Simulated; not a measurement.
# O8Na6Re2, revPBE: a self-consistent calculation at fixed positions

Program: an electronic-structure code (development build), plane waves with its own PAW datasets. The cell is a known structure type with other elements put in, at an estimated volume. It was generated, and needn't be a real material.

## Input

Lengths are in Å, energies in eV and positions fractional. Keys for the starting density, mixing and convergence are left out.

```yaml
crystal:
  lattice:
    - [5.62563479, 0.0, 0.0]
    - [0.0, 6.40225403, 0.0]
    - [-1.74705344, 0.0, 4.96102364]
  atoms:
    - { symbol: O, position: [0.232, 0.342, 0.471] }
    - { symbol: O, position: [0.768, 0.342, 0.029] }
    - { symbol: O, position: [0.768, 0.658, 0.529] }
    - { symbol: O, position: [0.232, 0.658, 0.971] }
    - { symbol: Na, position: [0.5, 0.394, 0.25] }
    - { symbol: Na, position: [0.5, 0.606, 0.75] }
    - { symbol: Re, position: [0.0, 0.136, 0.25] }
    - { symbol: Re, position: [0.0, 0.864, 0.75] }
    - { symbol: O, position: [0.203, 0.103, 0.0] }
    - { symbol: O, position: [0.797, 0.103, 0.5] }
    - { symbol: O, position: [0.797, 0.897, 0.0] }
    - { symbol: O, position: [0.203, 0.897, 0.5] }
    - { symbol: Na, position: [0.5, 0.874, 0.25] }
    - { symbol: Na, position: [0.5, 0.126, 0.75] }
    - { symbol: Na, position: [0.0, 0.619, 0.25] }
    - { symbol: Na, position: [0.0, 0.381, 0.75] }
kpoints:
  mp_grid: { grid: [4, 3, 4], shift: [0.0, 0.5, 0.5] }
magnetization:
  spin_polarized: false
scf:
  occupations: { method: fermi_dirac }
  lower_state_search: "off"
hamiltonian:
  pseudopotentials: { kind: paw }
  xc: revpbe
basis:
  ecutwfc: 420
```

## Result

- Free energy: -35238.6481 eV per cell, -2202.4155 eV per atom (its zero depends on the PAW datasets)
- Energy extrapolated to zero smearing: -35238.4601 eV per cell
- Valence electrons: 132
- k-points at the start of the run: 16
- Spin: not polarised

Electrons near each atom are the smooth valence density's integral over a sphere (radii in Å: O 0.95, Na 1.40, Re 1.40). The spheres may overlap, only waves up to 11 Å⁻¹ are summed, and the values aren't ionic charges.

| Atom | Electrons |
|---|---|
| O 1 | 5.73 |
| O 2 | 5.73 |
| O 3 | 5.73 |
| O 4 | 5.73 |
| Na 5 | 8.52 |
| Na 6 | 8.52 |
| Re 7 | 14.13 |
| Re 8 | 14.13 |
| O 9 | 5.73 |
| O 10 | 5.73 |
| O 11 | 5.73 |
| O 12 | 5.73 |
| Na 13 | 8.64 |
| Na 14 | 8.64 |
| Na 15 | 8.71 |
| Na 16 | 8.71 |

Long-wave Fourier components of the smooth valence density, as its integral over the cell times exp(-iG·r), in electrons:

| h k l | d, Å | Re | Im |
|---|---|---|---|
| 0 1 0 | 6.402 | 8.98 | 0.00 |
| 1 0 0 | 5.306 | 17.0 | 0.00 |
| 1 1 0 | 4.085 | 7.42 | 0.00 |
| 1 -1 0 | 4.085 | 7.42 | 0.00 |
| 0 1 1 | 3.921 | -6.97 | 0.00 |
| 0 1 -1 | 3.921 | 6.97 | 0.00 |
| 1 1 -1 | 3.644 | 11.4 | 0.00 |
| 1 -1 -1 | 3.644 | -11.4 | 0.00 |
| 0 2 0 | 3.201 | -0.85 | 0.00 |
| 1 1 1 | 2.820 | 0.33 | 0.00 |
| 1 -1 1 | 2.820 | -0.33 | 0.00 |
| 1 2 0 | 2.741 | -3.34 | 0.00 |
| 1 -2 0 | 2.741 | -3.34 | 0.00 |
| 0 2 1 | 2.690 | 1.07 | 0.00 |

This state isn't known to be the ground state.
